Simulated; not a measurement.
# Cu2Co2O3Ga, RPBE: a self-consistent calculation at fixed positions

Program: an electronic-structure code (development build), plane waves with its own PAW datasets. The cell is a crystal's, with a point defect. It was generated, and needn't be a real material.

## Input

Lengths are in Å, energies in eV and positions fractional. Keys for the starting density, mixing and convergence are left out.

```yaml
crystal:
  lattice:
    - [0.717376, -4.467223, 2.566884]
    - [0.7167, -1.368804, -2.563271]
    - [5.50847, 2.910371, -0.005575]
  atoms:
    - { symbol: Cu, position: [0.0005, 0.98117, 0.992271] }
    - { symbol: Cu, position: [0.508853, 0.494591, 0.998588] }
    - { symbol: Co, position: [0.011561, 0.470868, 0.491078] }
    - { symbol: Co, position: [0.507273, 0.029109, 0.505285] }
    - { symbol: O, position: [0.120102, 0.009126, 0.340211] }
    - { symbol: Ga, position: [0.615564, 0.510071, 0.338768] }
    - { symbol: O, position: [0.374589, 0.493858, 0.667298] }
    - { symbol: O, position: [0.886408, 0.039684, 0.66071] }
kpoints:
  mp_grid: { grid: [4, 6, 3], shift: [0.5, 0.0, 0.0] }
magnetization:
  spin_polarized: false
scf:
  occupations: { method: fermi_dirac }
  lower_state_search: "off"
hamiltonian:
  pseudopotentials: { kind: paw }
  xc: rpbe
basis:
  ecutwfc: 420
```

## Result

- Free energy: -29010.4652 eV per cell, -3626.3081 eV per atom (its zero depends on the PAW datasets)
- Energy extrapolated to zero smearing: -29010.3673 eV per cell
- Valence electrons: 103
- k-points at the start of the run: 36
- Spin: not polarised

Electrons near each atom are the smooth valence density's integral over a sphere (radii in Å: Cu 1.40, Co 1.39, O 0.95, Ga 1.40). The spheres may overlap, only waves up to 11 Å⁻¹ are summed, and the values aren't ionic charges.

| Atom | Electrons |
|---|---|
| Cu 1 | 18.28 |
| Cu 2 | 18.63 |
| Co 3 | 17.72 |
| Co 4 | 17.82 |
| O 5 | 5.64 |
| Ga 6 | 13.73 |
| O 7 | 5.65 |
| O 8 | 5.64 |

Long-wave Fourier components of the smooth valence density, as its integral over the cell times exp(-iG·r), in electrons:

| h k l | d, Å | Re | Im |
|---|---|---|---|
| 0 0 1 | 5.981 | -10.8 | -4.42 |
| 1 0 0 | 4.994 | -4.25 | 3.97 |
| 1 0 -1 | 4.503 | -1.29 | -3.79 |
| 1 0 1 | 3.395 | 4.86 | 2.32 |
| 0 1 0 | 2.993 | -4.89 | -4.30 |
| 0 0 2 | 2.991 | 43.9 | 6.61 |
| 1 0 -2 | 2.956 | 4.23 | -0.42 |
| 0 1 -1 | 2.677 | 1.03 | 0.76 |
| 0 1 1 | 2.676 | 3.23 | 11.1 |
| 2 0 -1 | 2.575 | 20.1 | 3.74 |
| 1 1 0 | 2.571 | 18.8 | -1.56 |
| 1 -1 0 | 2.564 | 18.8 | -3.27 |
| 2 0 0 | 2.497 | 50.6 | -8.52 |
| 1 1 -1 | 2.496 | 52.4 | 3.02 |

This state isn't known to be the ground state.
